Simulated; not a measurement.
# Mn2O6Bi2, PBE +U: a self-consistent calculation at fixed positions

Program: an electronic-structure code (development build), plane waves with its own PAW datasets. The cell is a known structure type with other elements put in, at an estimated volume. It was generated, and needn't be a real material.

## Input

Lengths are in Å, energies in eV and positions fractional. Keys for the starting density, mixing and convergence are left out.

```yaml
crystal:
  lattice:
    - [4.03806666, 0.0, 0.0]
    - [0.0, 4.03806666, 0.0]
    - [0.0, 0.0, 8.07613331]
  atoms:
    - { symbol: Mn, position: [0.0, 0.0, 0.0], spin: 4.5 }
    - { symbol: Mn, position: [0.0, 0.0, 0.5], spin: 4.5 }
    - { symbol: O, position: [0.5, 0.0, 0.0] }
    - { symbol: O, position: [0.5, 0.0, 0.5] }
    - { symbol: O, position: [0.0, 0.5, 0.0] }
    - { symbol: O, position: [0.0, 0.5, 0.5] }
    - { symbol: O, position: [0.0, 0.0, 0.25] }
    - { symbol: O, position: [0.0, 0.0, 0.75] }
    - { symbol: Bi, position: [0.5, 0.5, 0.25] }
    - { symbol: Bi, position: [0.5, 0.5, 0.75] }
kpoints:
  mp_grid: { grid: [5, 5, 3], shift: [0.0, 0.0, 0.0] }
magnetization:
  spin_polarized: true
scf:
  occupations: { method: fermi_dirac, width: 0.0336 }
hamiltonian:
  pseudopotentials: { kind: paw }
  xc: pbe
  hubbard:
    sites: [{ species: Mn, l: d, u_eff: 1.82 }]
    projectors: all-electron-ortho-atomic
basis:
  ecutwfc: 420
```

## Result

- Free energy: -35990.8951 eV per cell, -3599.0895 eV per atom (its zero depends on the PAW datasets)
- Energy extrapolated to zero smearing: -35990.8929 eV per cell
- Valence electrons: 96
- k-points at the start of the run: 12
- Spin: collinear
- Total spin moment of the cell: about 7.9 μB

Electrons near each atom are the smooth valence density's integral over a sphere (radii in Å: Mn 1.40, O 0.95, Bi 1.40). The spheres may overlap, only waves up to 11 Å⁻¹ are summed, and the values aren't ionic charges. The spin moments are the program's own, from other spheres that don't overlap.

| Atom | Electrons | Spin moment, μB |
|---|---|---|
| Mn 1 | 14.83 | 3.42 |
| Mn 2 | 14.83 | 3.42 |
| O 3 | 5.59 | -0.01 |
| O 4 | 5.59 | -0.01 |
| O 5 | 5.59 | -0.01 |
| O 6 | 5.59 | -0.01 |
| O 7 | 5.59 | -0.01 |
| O 8 | 5.59 | -0.01 |
| Bi 9 | 12.30 | 0.03 |
| Bi 10 | 12.30 | 0.03 |

Long-wave Fourier components of the smooth valence density, as the integral over the cell of the density times exp(-iG·r), in electrons:

| h k l | d, Å | Re | Im |
|---|---|---|---|
| 0 1 0 | 4.038 | 14.1 | 0.00 |
| 1 0 0 | 4.038 | 14.1 | 0.00 |
| 0 0 2 | 4.038 | 14.1 | 0.00 |
| 1 1 0 | 2.855 | 25.9 | 0.00 |
| 1 -1 0 | 2.855 | 25.9 | 0.00 |
| 0 1 2 | 2.855 | 25.9 | 0.00 |
| 0 1 -2 | 2.855 | 25.9 | 0.00 |
| 1 0 2 | 2.855 | 25.9 | 0.00 |
| 1 0 -2 | 2.855 | 25.9 | 0.00 |
| 1 1 2 | 2.331 | -15.9 | 0.00 |
| 1 1 -2 | 2.331 | -15.9 | 0.00 |
| 1 -1 2 | 2.331 | -15.9 | 0.00 |
| 1 -1 -2 | 2.331 | -15.9 | 0.00 |
| 0 2 0 | 2.019 | 42.4 | 0.00 |

This state isn't known to be the ground state.
